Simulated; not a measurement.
# GdZn5, r2SCAN +U: a self-consistent calculation at fixed positions

Program: an electronic-structure code (development build), plane waves with its own PAW datasets. The cell is strained, with displaced atoms. It was generated, and needn't be a real material.

## Input

Lengths are in Å, energies in eV and positions fractional. Keys for the starting density, mixing and convergence are left out.

```yaml
crystal:
  lattice:
    - [2.703403, 4.652666, -0.011791]
    - [-2.845808, 4.734884, -0.129361]
    - [0.09206, -0.063812, 4.257117]
  atoms:
    - { symbol: Gd, position: [0.9586, 0.019781, 0.030608] }
    - { symbol: Zn, position: [0.541493, 0.469836, 0.487801] }
    - { symbol: Zn, position: [0.509167, 0.965464, 0.503905] }
    - { symbol: Zn, position: [0.035715, 0.472026, 0.526457] }
    - { symbol: Zn, position: [0.30648, 0.302195, 0.971993] }
    - { symbol: Zn, position: [0.659354, 0.655334, 0.013304] }
kpoints:
  mp_grid: { grid: [4, 4, 4], shift: [0.0, 0.0, 0.0] }
magnetization:
  spin_polarized: true
scf:
  occupations: { method: gaussian, width: 0.0676 }
hamiltonian:
  pseudopotentials: { kind: paw }
  xc: r2scan
  hubbard:
    projectors: all-electron-ortho-atomic
    sites: [{ species: Gd, l: f, u_eff: 2.8 }]
basis:
  ecutwfc: 500
```

## Result

- Free energy: -25975.6442 eV per cell, -4329.2740 eV per atom (its zero depends on the PAW datasets)
- Energy extrapolated to zero smearing: -25975.6425 eV per cell
- Valence electrons: 78
- k-points at the start of the run: 36
- Spin: collinear
- Total spin moment of the cell: about 7.4 μB

Electrons near each atom are the smooth valence density's integral over a sphere (radii in Å: Gd 1.40, Zn 1.40). The spheres may overlap, only waves up to 11 Å⁻¹ are summed, and the values aren't ionic charges. The spin moments are the program's own, from other spheres that don't overlap.

| Atom | Electrons | Spin moment, μB |
|---|---|---|
| Gd 1 | 15.59 | 7.16 |
| Zn 2 | 11.33 | 0.00 |
| Zn 3 | 11.33 | 0.00 |
| Zn 4 | 11.35 | 0.00 |
| Zn 5 | 11.38 | 0.00 |
| Zn 6 | 11.38 | 0.00 |

Eigenvalues of the Hubbard occupation matrices (spin up; spin down):

- Gd 1 4f: 1.00 1.00 1.00 1.00 1.00 1.00 1.00; 0.00 0.00 0.00 0.00 0.00 0.00 0.01

Long-wave Fourier components of the smooth valence density, as its integral over the cell times exp(-iG·r), in electrons:

| h k l | d, Å | Re | Im |
|---|---|---|---|
| 0 1 0 | 4.835 | -5.36 | -4.51 |
| 1 0 0 | 4.713 | -5.79 | 3.58 |
| 1 1 0 | 4.691 | -8.34 | -2.92 |
| 0 0 1 | 4.253 | 2.93 | -0.49 |
| 0 1 -1 | 3.278 | 9.76 | 1.72 |
| 1 1 -1 | 3.197 | 10.4 | 5.74 |
| 1 0 1 | 3.191 | 14.4 | 0.90 |
| 1 0 -1 | 3.125 | 8.06 | 1.41 |
| 0 1 1 | 3.114 | 13.0 | -3.63 |
| 1 1 1 | 3.106 | 7.29 | -4.78 |
| 1 -1 0 | 2.772 | 17.1 | 5.03 |
| 1 2 0 | 2.758 | 16.7 | 3.00 |
| 2 1 0 | 2.691 | 15.9 | 14.5 |
| 0 2 0 | 2.417 | 19.9 | 3.99 |

This state isn't known to be the ground state.
